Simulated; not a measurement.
# NiP, PBEsol +U: a self-consistent calculation at fixed positions

Program: an electronic-structure code (development build), plane waves with its own PAW datasets. The cell is a known structure type with other elements put in, at an estimated volume. It was generated, and needn't be a real material.

## Input

Lengths are in Å, energies in eV and positions fractional. Keys for the starting density, mixing and convergence are left out.

```yaml
crystal:
  lattice:
    - [0.0, 2.67447058, 2.67447058]
    - [2.67447058, 0.0, 2.67447058]
    - [2.67447058, 2.67447058, 0.0]
  atoms:
    - { symbol: Ni, position: [0.0, 0.0, 0.0], spin: 3.0 }
    - { symbol: P, position: [0.25, 0.25, 0.25] }
kpoints:
  mp_grid: { grid: [6, 6, 6], shift: [0.0, 0.0, 0.0] }
magnetization:
  spin_polarized: true
scf:
  occupations: { method: fermi_dirac }
hamiltonian:
  pseudopotentials: { kind: paw }
  xc: pbesol
  hubbard:
    projectors: all-electron-ortho-atomic
    sites: [{ species: Ni, l: d, u_eff: 3.68 }]
basis:
  ecutwfc: 420
```

## Result

- Free energy: -6542.9415 eV per cell, -3271.4707 eV per atom (its zero depends on the PAW datasets)
- Energy extrapolated to zero smearing: -6542.9174 eV per cell
- Valence electrons: 23
- k-points at the start of the run: 112 (the crystal's symmetry wasn't imposed)
- Spin: collinear, with every site's spin moment under 0.01 μB

Electrons near each atom are the smooth valence density's integral over a sphere (radii in Å: Ni 1.38, P 1.39). The spheres may overlap, only waves up to 11 Å⁻¹ are summed, and the values aren't ionic charges.

| Atom | Electrons |
|---|---|
| Ni 1 | 17.75 |
| P 2 | 4.34 |

Eigenvalues of the Hubbard occupation matrices (spin up; spin down):

- Ni 1 3d: 0.85 0.85 0.85 0.94 0.94; 0.85 0.85 0.85 0.94 0.94

Long-wave Fourier components of the smooth valence density, as its integral over the cell times exp(-iG·r), in electrons:

| h k l | d, Å | Re | Im |
|---|---|---|---|
| 0 0 1 | 3.088 | 13.8 | -1.77 |
| 0 1 0 | 3.088 | 13.8 | -1.77 |
| 1 0 0 | 3.088 | 13.8 | -1.77 |
| 1 1 1 | 3.088 | 13.8 | 1.77 |
| 0 1 1 | 2.675 | 11.6 | 0.00 |
| 1 0 1 | 2.675 | 11.6 | 0.00 |
| 1 1 0 | 2.675 | 11.6 | 0.00 |
| 1 2 1 | 1.891 | 10.2 | 0.00 |
| 2 1 1 | 1.891 | 10.2 | 0.00 |
| 1 1 2 | 1.891 | 10.2 | 0.00 |
| 1 -1 0 | 1.891 | 10.2 | 0.00 |
| 0 1 -1 | 1.891 | 10.2 | 0.00 |
| 1 0 -1 | 1.891 | 10.2 | 0.00 |
| 0 2 1 | 1.613 | 8.50 | -0.13 |

This state isn't known to be the ground state.
